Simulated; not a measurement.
# Pb6Tb2, r2SCAN +U: a self-consistent calculation at fixed positions

Program: an electronic-structure code (development build), plane waves with its own PAW datasets. The cell matches entry 1538899 of the Crystallography Open Database, at 1.008 times its volume per atom.

## Input

Lengths are in Å, energies in eV and positions fractional. Keys for the starting density, mixing and convergence are left out.

```yaml
crystal:
  lattice:
    - [4.82205627, 0.0, 4.82205627]
    - [0.0, 4.82205627, 0.0]
    - [4.82205627, 0.0, -4.82205627]
  atoms:
    - { symbol: Pb, position: [0.25, 0.5, 0.75] }
    - { symbol: Pb, position: [0.75, 0.5, 0.25] }
    - { symbol: Pb, position: [0.0, 0.0, 0.5] }
    - { symbol: Pb, position: [0.5, 0.0, 0.0] }
    - { symbol: Pb, position: [0.25, 0.5, 0.25] }
    - { symbol: Pb, position: [0.75, 0.5, 0.75] }
    - { symbol: Tb, position: [0.0, 0.0, 0.0], spin: 6.0 }
    - { symbol: Tb, position: [0.5, 0.0, 0.5], spin: -6.0 }
kpoints:
  mp_grid: { grid: [3, 4, 3], shift: [0.5, 0.5, 0.5] }
magnetization:
  spin_polarized: true
scf:
  occupations: { method: cold, width: 0.0465 }
hamiltonian:
  pseudopotentials: { kind: paw }
  xc: r2scan
  hubbard:
    projectors: all-electron-ortho-atomic
    sites: [{ species: Tb, l: f, u_eff: 4.09 }]
basis:
  ecutwfc: 500
```

## Result

- Free energy: -91441.5482 eV per cell, -11430.1935 eV per atom (its zero depends on the PAW datasets)
- Energy extrapolated to zero smearing: -91441.5483 eV per cell
- Valence electrons: 122
- k-points at the start of the run: 18 (the crystal's symmetry wasn't imposed)
- Spin: collinear
- Total spin moment of the cell: about 0.0 μB

Electrons near each atom are the smooth valence density's integral over a sphere (radii in Å: Pb 1.40, Tb 1.40). The spheres may overlap, only waves up to 11 Å⁻¹ are summed, and the values aren't ionic charges. The spin moments are the program's own, from other spheres that don't overlap.

| Atom | Electrons | Spin moment, μB |
|---|---|---|
| Pb 1 | 12.08 | 0.00 |
| Pb 2 | 12.08 | 0.00 |
| Pb 3 | 12.07 | 0.00 |
| Pb 4 | 12.07 | 0.00 |
| Pb 5 | 12.09 | 0.00 |
| Pb 6 | 12.09 | 0.00 |
| Tb 7 | 16.63 | 6.28 |
| Tb 8 | 16.63 | -6.28 |

Long-wave Fourier components of the smooth valence density, as its integral over the cell times exp(-iG·r), in electrons:

| h k l | d, Å | Re | Im |
|---|---|---|---|
| 0 1 0 | 4.822 | 8.67 | 0.00 |
| 1 0 1 | 4.822 | 8.73 | 0.00 |
| 1 0 -1 | 4.822 | 8.73 | 0.00 |
| 0 0 2 | 3.410 | 7.90 | 0.00 |
| 1 1 1 | 3.410 | 7.93 | 0.00 |
| 1 1 -1 | 3.410 | 7.92 | 0.00 |
| 1 -1 1 | 3.410 | 7.93 | 0.00 |
| 1 -1 -1 | 3.410 | 7.92 | 0.00 |
| 2 0 0 | 3.410 | 7.91 | 0.00 |
| 0 1 2 | 2.784 | 62.8 | 0.00 |
| 0 1 -2 | 2.784 | 62.8 | 0.00 |
| 2 1 0 | 2.784 | 62.8 | 0.00 |
| 2 -1 0 | 2.784 | 62.8 | 0.00 |
| 0 2 0 | 2.411 | 53.0 | 0.00 |

This state isn't known to be the ground state. An open f shell has many self-consistent states, and a run often ends in a higher one.
